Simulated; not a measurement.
# Cu5Sr, a composed functional: a self-consistent calculation at fixed positions

Program: an electronic-structure code (development build), plane waves with its own PAW datasets. The cell is strained, with displaced atoms. It was generated, and needn't be a real material.

## Input

Lengths are in Å, energies in eV and positions fractional. Keys for the starting density, mixing and convergence are left out.

```yaml
crystal:
  lattice:
    - [5.271994, -0.011059, -0.028358]
    - [-2.645574, 4.551042, -0.007089]
    - [-0.021874, -0.018943, 4.025644]
  atoms:
    - { symbol: Cu, position: [0.331876, 0.678607, 0.991472] }
    - { symbol: Cu, position: [0.667232, 0.33694, 0.994597] }
    - { symbol: Sr, position: [0.000501, 0.987692, 0.011789] }
    - { symbol: Cu, position: [0.494482, 0.000158, 0.513048] }
    - { symbol: Cu, position: [0.507577, 0.486406, 0.49874] }
    - { symbol: Cu, position: [0.986445, 0.47855, 0.491361] }
kpoints:
  mp_grid: { grid: [4, 4, 5], shift: [0.0, 0.5, 0.5] }
magnetization:
  spin_polarized: false
scf:
  occupations: { method: fermi_dirac, width: 0.0715 }
  lower_state_search: "off"
hamiltonian:
  pseudopotentials: { kind: paw }
  xc: { exchange: { b88: 0.61, rpw86: 0.39 }, correlation: lyp }
basis:
  ecutwfc: 420
```

## Result

- Free energy: -36776.3215 eV per cell, -6129.3869 eV per atom (its zero depends on the PAW datasets)
- Energy extrapolated to zero smearing: -36776.3089 eV per cell
- Valence electrons: 105
- k-points at the start of the run: 40
- Spin: not polarised

Electrons near each atom are the smooth valence density's integral over a sphere (radii in Å: Cu 1.40, Sr 1.40). The spheres may overlap, only waves up to 11 Å⁻¹ are summed, and the values aren't ionic charges.

| Atom | Electrons |
|---|---|
| Cu 1 | 18.63 |
| Cu 2 | 18.66 |
| Sr 3 | 8.12 |
| Cu 4 | 18.66 |
| Cu 5 | 18.64 |
| Cu 6 | 18.65 |

Long-wave Fourier components of the smooth valence density, as the integral over the cell of the density times exp(-iG·r), in electrons:

| h k l | d, Å | Re | Im |
|---|---|---|---|
| 1 -1 0 | 4.569 | -27.9 | -3.46 |
| 1 0 0 | 4.552 | -26.7 | 1.57 |
| 0 1 0 | 4.545 | -25.8 | -2.39 |
| 0 0 1 | 4.025 | -9.98 | 1.28 |
| 1 0 -1 | 3.037 | 4.52 | 1.38 |
| 0 1 -1 | 3.028 | 5.60 | 3.10 |
| 1 -1 -1 | 3.027 | 4.10 | 2.12 |
| 1 -1 1 | 3.013 | 3.74 | -0.99 |
| 0 1 1 | 2.999 | 4.80 | 5.41 |
| 1 0 1 | 2.995 | 5.18 | -4.32 |
| 2 -1 0 | 2.636 | 17.7 | 4.10 |
| 1 -2 0 | 2.632 | 17.4 | 2.10 |
| 1 1 0 | 2.622 | 17.7 | -3.90 |
| 2 -2 0 | 2.284 | 29.0 | -5.28 |

This state isn't known to be the ground state.
